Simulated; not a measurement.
# Pd4F8, PBE: a self-consistent calculation at fixed positions

Program: an electronic-structure code (development build), plane waves with its own PAW datasets. The cell matches entry 1008245 of the Crystallography Open Database, at 0.991 times its volume per atom.

## Input

Lengths are in Å, energies in eV and positions fractional. Keys for the starting density, mixing and convergence are left out.

```yaml
crystal:
  lattice:
    - [5.313494, 0.0, 0.0]
    - [0.0, 5.313494, 0.0]
    - [0.0, 0.0, 5.313494]
  atoms:
    - { symbol: Pd, position: [0.0, 0.0, 0.0] }
    - { symbol: Pd, position: [0.5, 0.0, 0.5] }
    - { symbol: Pd, position: [0.5, 0.5, 0.0] }
    - { symbol: Pd, position: [0.0, 0.5, 0.5] }
    - { symbol: F, position: [0.3431, 0.3431, 0.3431] }
    - { symbol: F, position: [0.1569, 0.6569, 0.8431] }
    - { symbol: F, position: [0.8431, 0.1569, 0.6569] }
    - { symbol: F, position: [0.6569, 0.8431, 0.1569] }
    - { symbol: F, position: [0.6569, 0.6569, 0.6569] }
    - { symbol: F, position: [0.8431, 0.3431, 0.1569] }
    - { symbol: F, position: [0.1569, 0.8431, 0.3431] }
    - { symbol: F, position: [0.3431, 0.1569, 0.8431] }
kpoints:
  mp_grid: { grid: [4, 4, 4], shift: [0.5, 0.5, 0.5] }
magnetization:
  spin_polarized: false
scf:
  occupations: { method: fermi_dirac }
  lower_state_search: "off"
hamiltonian:
  pseudopotentials: { kind: paw }
  xc: pbe
basis:
  ecutwfc: 420
```

## Result

- Free energy: -34348.8209 eV per cell, -2862.4017 eV per atom (its zero depends on the PAW datasets)
- Energy extrapolated to zero smearing: -34348.6876 eV per cell
- Valence electrons: 128
- k-points at the start of the run: 4
- Spin: not polarised

Electrons near each atom are the smooth valence density's integral over a sphere (radii in Å: Pd 1.40, F 0.96). The spheres may overlap, only waves up to 11 Å⁻¹ are summed, and the values aren't ionic charges.

| Atom | Electrons |
|---|---|
| Pd 1 | 17.00 |
| Pd 2 | 17.00 |
| Pd 3 | 17.00 |
| Pd 4 | 17.00 |
| F 5 | 6.65 |
| F 6 | 6.65 |
| F 7 | 6.65 |
| F 8 | 6.65 |
| F 9 | 6.65 |
| F 10 | 6.65 |
| F 11 | 6.65 |
| F 12 | 6.65 |

Long-wave Fourier components of the smooth valence density, as its integral over the cell times exp(-iG·r), in electrons:

| h k l | d, Å | Re | Im |
|---|---|---|---|
| 1 1 1 | 3.068 | 39.5 | 0.00 |
| 1 1 -1 | 3.068 | 39.5 | 0.00 |
| 1 -1 1 | 3.068 | 39.5 | 0.00 |
| 1 -1 -1 | 3.068 | 39.5 | 0.00 |
| 0 0 2 | 2.657 | 26.0 | 0.00 |
| 0 2 0 | 2.657 | 26.0 | 0.00 |
| 2 0 0 | 2.657 | 26.0 | 0.00 |
| 0 2 1 | 2.376 | 28.4 | 0.00 |
| 0 2 -1 | 2.376 | -28.4 | 0.00 |
| 1 0 2 | 2.376 | 28.4 | 0.00 |
| 1 0 -2 | 2.376 | -28.4 | 0.00 |
| 2 1 0 | 2.376 | 28.4 | 0.00 |
| 2 -1 0 | 2.376 | -28.4 | 0.00 |
| 1 2 1 | 2.169 | -14.6 | 0.00 |

This state isn't known to be the ground state.
